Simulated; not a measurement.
# Cd2Mg2, PBE: a self-consistent calculation at fixed positions

Program: an electronic-structure code (development build), plane waves with its own PAW datasets. The cell matches entry 2310317 of the Crystallography Open Database, at 1.033 times its volume per atom.

## Input

Lengths are in Å, energies in eV and positions fractional. Keys for the starting density, mixing and convergence are left out.

```yaml
crystal:
  lattice:
    - [5.060092, 0.0, 0.0]
    - [0.0, 3.262557, 0.0]
    - [0.0, 0.0, 5.334979]
  atoms:
    - { symbol: Cd, position: [0.25, 0.0, 0.177] }
    - { symbol: Cd, position: [0.75, 0.0, 0.823] }
    - { symbol: Mg, position: [0.25, 0.5, 0.682] }
    - { symbol: Mg, position: [0.75, 0.5, 0.318] }
kpoints:
  mp_grid: { grid: [4, 6, 4], shift: [0.5, 0.5, 0.5] }
magnetization:
  spin_polarized: false
scf:
  occupations: { method: fermi_dirac }
  lower_state_search: "off"
hamiltonian:
  pseudopotentials: { kind: paw }
  xc: pbe
basis:
  ecutwfc: 420
```

## Result

- Free energy: -20356.9442 eV per cell, -5089.2361 eV per atom (its zero depends on the PAW datasets)
- Energy extrapolated to zero smearing: -20356.9196 eV per cell
- Valence electrons: 60
- k-points at the start of the run: 12
- Spin: not polarised

Electrons near each atom are the smooth valence density's integral over a sphere (radii in Å: Cd 1.40, Mg 1.40). The spheres may overlap, only waves up to 11 Å⁻¹ are summed, and the values aren't ionic charges.

| Atom | Electrons |
|---|---|
| Cd 1 | 18.77 |
| Cd 2 | 18.77 |
| Mg 3 | 8.85 |
| Mg 4 | 8.85 |

Long-wave Fourier components of the smooth valence density, as its integral over the cell times exp(-iG·r), in electrons:

| h k l | d, Å | Re | Im |
|---|---|---|---|
| 0 0 1 | 5.335 | 8.21 | 0.00 |
| 1 0 1 | 3.671 | -13.2 | 0.00 |
| 1 0 -1 | 3.671 | 13.2 | 0.00 |
| 0 1 0 | 3.263 | 13.8 | 0.00 |
| 0 1 1 | 2.783 | 16.9 | 0.00 |
| 0 1 -1 | 2.783 | 16.9 | 0.00 |
| 0 0 2 | 2.667 | -23.7 | 0.00 |
| 2 0 0 | 2.530 | -36.5 | 0.00 |
| 1 1 1 | 2.439 | -32.0 | 0.00 |
| 1 1 -1 | 2.439 | 32.0 | 0.00 |
| 1 -1 1 | 2.439 | -32.0 | 0.00 |
| 1 -1 -1 | 2.439 | 32.0 | 0.00 |
| 1 0 2 | 2.360 | -27.0 | 0.00 |
| 1 0 -2 | 2.360 | 27.0 | 0.00 |

This state isn't known to be the ground state.
